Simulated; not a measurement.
# SbBr6Rb2, r2SCAN: a self-consistent calculation at fixed positions

Program: an electronic-structure code (development build), plane waves with its own PAW datasets. The cell is a known structure type with other elements put in, at an estimated volume. It was generated, and needn't be a real material.

## Input

Lengths are in Å, energies in eV and positions fractional. Keys for the starting density, mixing and convergence are left out.

```yaml
crystal:
  lattice:
    - [0.0, 5.255048, 5.255048]
    - [5.255048, 0.0, 5.255048]
    - [5.255048, 5.255048, 0.0]
  atoms:
    - { symbol: Sb, position: [0.0, 0.0, 0.0] }
    - { symbol: Br, position: [0.7603, 0.2397, 0.2397] }
    - { symbol: Br, position: [0.2397, 0.7603, 0.2397] }
    - { symbol: Br, position: [0.2397, 0.7603, 0.7603] }
    - { symbol: Br, position: [0.7603, 0.2397, 0.7603] }
    - { symbol: Br, position: [0.2397, 0.2397, 0.7603] }
    - { symbol: Br, position: [0.7603, 0.7603, 0.2397] }
    - { symbol: Rb, position: [0.25, 0.25, 0.25] }
    - { symbol: Rb, position: [0.75, 0.75, 0.75] }
kpoints:
  mp_grid: { grid: [3, 3, 3], shift: [0.0, 0.0, 0.0] }
magnetization:
  spin_polarized: false
scf:
  occupations: { method: fermi_dirac }
  lower_state_search: "off"
hamiltonian:
  pseudopotentials: { kind: paw }
  xc: r2scan
basis:
  ecutwfc: 500
```

## Result

- Free energy: -29822.8000 eV per cell, -3313.6444 eV per atom (its zero depends on the PAW datasets)
- Energy extrapolated to zero smearing: -29822.7625 eV per cell
- Valence electrons: 75
- k-points at the start of the run: 4
- Spin: not polarised

Electrons near each atom are the smooth valence density's integral over a sphere (radii in Å: Sb 1.40, Br 1.40, Rb 1.40). The spheres may overlap, only waves up to 11 Å⁻¹ are summed, and the values aren't ionic charges.

| Atom | Electrons |
|---|---|
| Sb 1 | 13.26 |
| Br 2 | 6.17 |
| Br 3 | 6.17 |
| Br 4 | 6.17 |
| Br 5 | 6.17 |
| Br 6 | 6.17 |
| Br 7 | 6.17 |
| Rb 8 | 7.44 |
| Rb 9 | 7.44 |

Long-wave Fourier components of the smooth valence density, as its integral over the cell times exp(-iG·r), in electrons:

| h k l | d, Å | Re | Im |
|---|---|---|---|
| 0 0 1 | 6.068 | 14.9 | 0.00 |
| 0 1 0 | 6.068 | 14.9 | 0.00 |
| 1 0 0 | 6.068 | 14.9 | 0.00 |
| 1 1 1 | 6.068 | 14.9 | 0.00 |
| 0 1 1 | 5.255 | 9.45 | 0.00 |
| 1 0 1 | 5.255 | 9.45 | 0.00 |
| 1 1 0 | 5.255 | 9.45 | 0.00 |
| 0 1 -1 | 3.716 | 12.7 | 0.00 |
| 1 0 -1 | 3.716 | 12.7 | 0.00 |
| 1 1 2 | 3.716 | 12.7 | 0.00 |
| 1 2 1 | 3.716 | 12.7 | 0.00 |
| 1 -1 0 | 3.716 | 12.7 | 0.00 |
| 2 1 1 | 3.716 | 12.7 | 0.00 |
| 0 1 2 | 3.169 | 8.72 | 0.00 |

This state isn't known to be the ground state.
